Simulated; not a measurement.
# Si2Al2La, PBE: a self-consistent calculation at fixed positions

Program: an electronic-structure code (development build), plane waves with its own PAW datasets. The cell is a known structure type with other elements put in, then strained and with its atoms displaced. It was generated, and needn't be a real material.

## Input

Lengths are in Å, energies in eV and positions fractional. Keys for the starting density, mixing and convergence are left out.

```yaml
crystal:
  lattice:
    - [4.23608, -0.013485, 0.100804]
    - [-2.129718, 3.707177, -0.055003]
    - [0.158138, -0.008335, 6.614176]
  atoms:
    - { symbol: Si, position: [0.310142, 0.645927, 0.248492] }
    - { symbol: Si, position: [0.695824, 0.344972, 0.730538] }
    - { symbol: Al, position: [0.321306, 0.665894, 0.648426] }
    - { symbol: Al, position: [0.686783, 0.305928, 0.358042] }
    - { symbol: La, position: [0.993826, 0.990759, 0.99711] }
kpoints:
  mp_grid: { grid: [5, 5, 3], shift: [0.5, 0.5, 0.5] }
magnetization:
  spin_polarized: false
scf:
  occupations: { method: gaussian, width: 0.1938 }
  lower_state_search: "off"
hamiltonian:
  pseudopotentials: { kind: paw }
  xc: pbe
basis:
  ecutwfc: 420
```

## Result

- Free energy: -8598.2498 eV per cell, -1719.6500 eV per atom (its zero depends on the PAW datasets)
- Energy extrapolated to zero smearing: -8598.2316 eV per cell
- Valence electrons: 25
- k-points at the start of the run: 38
- Spin: not polarised

Electrons near each atom are the smooth valence density's integral over a sphere (radii in Å: Si 1.40, Al 1.40, La 1.40). The spheres may overlap, only waves up to 11 Å⁻¹ are summed, and the values aren't ionic charges.

| Atom | Electrons |
|---|---|
| Si 1 | 3.51 |
| Si 2 | 3.57 |
| Al 3 | 2.18 |
| Al 4 | 2.19 |
| La 5 | 8.33 |

Long-wave Fourier components of the smooth valence density, as its integral over the cell times exp(-iG·r), in electrons:

| h k l | d, Å | Re | Im |
|---|---|---|---|
| 0 0 1 | 6.609 | 5.70 | 0.18 |
| 0 1 0 | 3.700 | 2.50 | 0.18 |
| 1 -1 0 | 3.684 | 2.16 | 0.13 |
| 1 0 0 | 3.664 | 3.39 | 0.26 |
| 0 0 2 | 3.304 | 1.49 | -0.20 |
| 1 -1 1 | 3.278 | 6.81 | 0.09 |
| 1 0 1 | 3.260 | 3.28 | 0.07 |
| 0 1 -1 | 3.232 | 3.66 | 0.42 |
| 0 1 1 | 3.226 | 6.15 | 0.52 |
| 1 -1 -1 | 3.161 | 3.49 | -0.02 |
| 1 0 -1 | 3.151 | 6.14 | -0.13 |
| 1 -1 2 | 2.514 | 3.57 | 0.04 |
| 1 0 2 | 2.504 | 3.06 | 0.29 |
| 0 1 -2 | 2.467 | 3.24 | -0.05 |

This state isn't known to be the ground state.
